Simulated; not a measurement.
# K2Bi2O6, PBE: a self-consistent calculation at fixed positions

Program: an electronic-structure code (development build), plane waves with its own PAW datasets. The cell is a known structure type with other elements put in, at an estimated volume. It was generated, and needn't be a real material.

## Input

Lengths are in Å, energies in eV and positions fractional. Keys for the starting density, mixing and convergence are left out.

```yaml
crystal:
  lattice:
    - [3.074028, 3.064892, 4.327494]
    - [3.074028, -3.064892, 4.327494]
    - [3.108585, 3.064892, -4.327494]
  atoms:
    - { symbol: K, position: [0.249, 0.5034, 0.2544] }
    - { symbol: K, position: [0.751, 0.4966, 0.7456] }
    - { symbol: Bi, position: [0.0, 0.0, 0.0] }
    - { symbol: Bi, position: [0.5, 0.0, 0.5] }
    - { symbol: O, position: [0.2611, 0.0664, 0.8053] }
    - { symbol: O, position: [0.7389, 0.9336, 0.1947] }
    - { symbol: O, position: [0.22253, 0.0043, 0.29777] }
    - { symbol: O, position: [0.29347, 0.4797, 0.70223] }
    - { symbol: O, position: [0.77747, 0.9957, 0.70223] }
    - { symbol: O, position: [0.70653, 0.5203, 0.29777] }
kpoints:
  mp_grid: { grid: [4, 4, 4], shift: [0.5, 0.5, 0.0] }
magnetization:
  spin_polarized: false
scf:
  occupations: { method: fermi_dirac, width: 0.0178 }
  lower_state_search: "off"
hamiltonian:
  pseudopotentials: { kind: paw }
  xc: pbe
basis:
  ecutwfc: 420
```

## Result

- Free energy: -31268.6246 eV per cell, -3126.8625 eV per atom (its zero depends on the PAW datasets)
- Energy extrapolated to zero smearing: -31268.6220 eV per cell
- Valence electrons: 84
- k-points at the start of the run: 20
- Spin: not polarised

Electrons near each atom are the smooth valence density's integral over a sphere (radii in Å: K 1.40, Bi 1.40, O 0.95). The spheres may overlap, only waves up to 11 Å⁻¹ are summed, and the values aren't ionic charges.

| Atom | Electrons |
|---|---|
| K 1 | 7.86 |
| K 2 | 7.86 |
| Bi 3 | 12.58 |
| Bi 4 | 13.06 |
| O 5 | 5.56 |
| O 6 | 5.56 |
| O 7 | 5.57 |
| O 8 | 5.57 |
| O 9 | 5.57 |
| O 10 | 5.57 |

Long-wave Fourier components of the smooth valence density, as its integral over the cell times exp(-iG·r), in electrons:

| h k l | d, Å | Re | Im |
|---|---|---|---|
| 0 0 1 | 5.040 | -3.18 | 0.00 |
| 1 1 0 | 5.021 | -1.75 | 0.00 |
| 0 1 -1 | 5.002 | -1.76 | 0.00 |
| 1 0 0 | 5.002 | -1.76 | 0.00 |
| 0 1 0 | 4.353 | 17.4 | 0.00 |
| 1 0 1 | 4.353 | 17.4 | 0.00 |
| 1 1 -1 | 4.327 | 16.2 | 0.00 |
| 1 1 1 | 3.091 | 14.3 | 0.00 |
| 0 1 -2 | 3.073 | 17.8 | 0.00 |
| 1 0 -1 | 3.073 | 17.8 | 0.00 |
| 1 -1 1 | 3.065 | 17.0 | 0.00 |
| 1 2 -1 | 3.065 | 18.0 | 0.00 |
| 2 1 0 | 3.065 | 18.0 | 0.00 |
| 1 0 2 | 2.632 | 6.89 | 0.00 |

This state isn't known to be the ground state.
